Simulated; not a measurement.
# In2CaZn2, PBEsol: a self-consistent calculation at fixed positions

Program: an electronic-structure code (development build), plane waves with its own PAW datasets. The cell is a known structure type with other elements put in, at an estimated volume. It was generated, and needn't be a real material.

## Input

Lengths are in Å, energies in eV and positions fractional. Keys for the starting density, mixing and convergence are left out.

```yaml
crystal:
  lattice:
    - [4.249802, 0.0, 0.0]
    - [-2.124901, 3.680439, 0.0]
    - [0.0, 0.0, 7.157884]
  atoms:
    - { symbol: In, position: [0.3333, 0.6667, 0.2583] }
    - { symbol: In, position: [0.6667, 0.3333, 0.7417] }
    - { symbol: Ca, position: [0.0, 0.0, 0.0] }
    - { symbol: Zn, position: [0.3333, 0.6667, 0.6303] }
    - { symbol: Zn, position: [0.6667, 0.3333, 0.3697] }
kpoints:
  mp_grid: { grid: [5, 5, 3], shift: [0.0, 0.0, 0.0] }
magnetization:
  spin_polarized: false
scf:
  occupations: { method: fermi_dirac, width: 0.0978 }
  lower_state_search: "off"
hamiltonian:
  pseudopotentials: { kind: paw }
  xc: pbesol
basis:
  ecutwfc: 420
```

## Result

- Free energy: -19406.1716 eV per cell, -3881.2343 eV per atom (its zero depends on the PAW datasets)
- Energy extrapolated to zero smearing: -19406.1311 eV per cell
- Valence electrons: 60
- k-points at the start of the run: 24
- Spin: not polarised

Electrons near each atom are the smooth valence density's integral over a sphere (radii in Å: In 1.40, Ca 1.40, Zn 1.40). The spheres may overlap, only waves up to 11 Å⁻¹ are summed, and the values aren't ionic charges.

| Atom | Electrons |
|---|---|
| In 1 | 11.71 |
| In 2 | 11.71 |
| Ca 3 | 8.52 |
| Zn 4 | 11.39 |
| Zn 5 | 11.39 |

Long-wave Fourier components of the smooth valence density, as its integral over the cell times exp(-iG·r), in electrons:

| h k l | d, Å | Re | Im |
|---|---|---|---|
| 0 0 1 | 7.158 | -7.70 | 0.00 |
| 1 0 0 | 3.680 | -11.6 | 0.00 |
| 0 1 0 | 3.680 | -11.6 | 0.00 |
| 1 -1 0 | 3.680 | -11.7 | 0.00 |
| 0 0 2 | 3.579 | -12.1 | 0.00 |
| 1 0 1 | 3.273 | 9.48 | 0.00 |
| 1 0 -1 | 3.273 | 15.2 | 0.00 |
| 0 1 1 | 3.273 | 15.2 | 0.00 |
| 0 1 -1 | 3.273 | 9.48 | 0.00 |
| 1 -1 1 | 3.273 | 15.2 | 0.00 |
| 1 -1 -1 | 3.273 | 9.49 | 0.00 |
| 1 0 2 | 2.566 | -0.23 | 0.00 |
| 1 0 -2 | 2.566 | 23.8 | 0.00 |
| 0 1 2 | 2.566 | 23.8 | 0.00 |

This state isn't known to be the ground state.
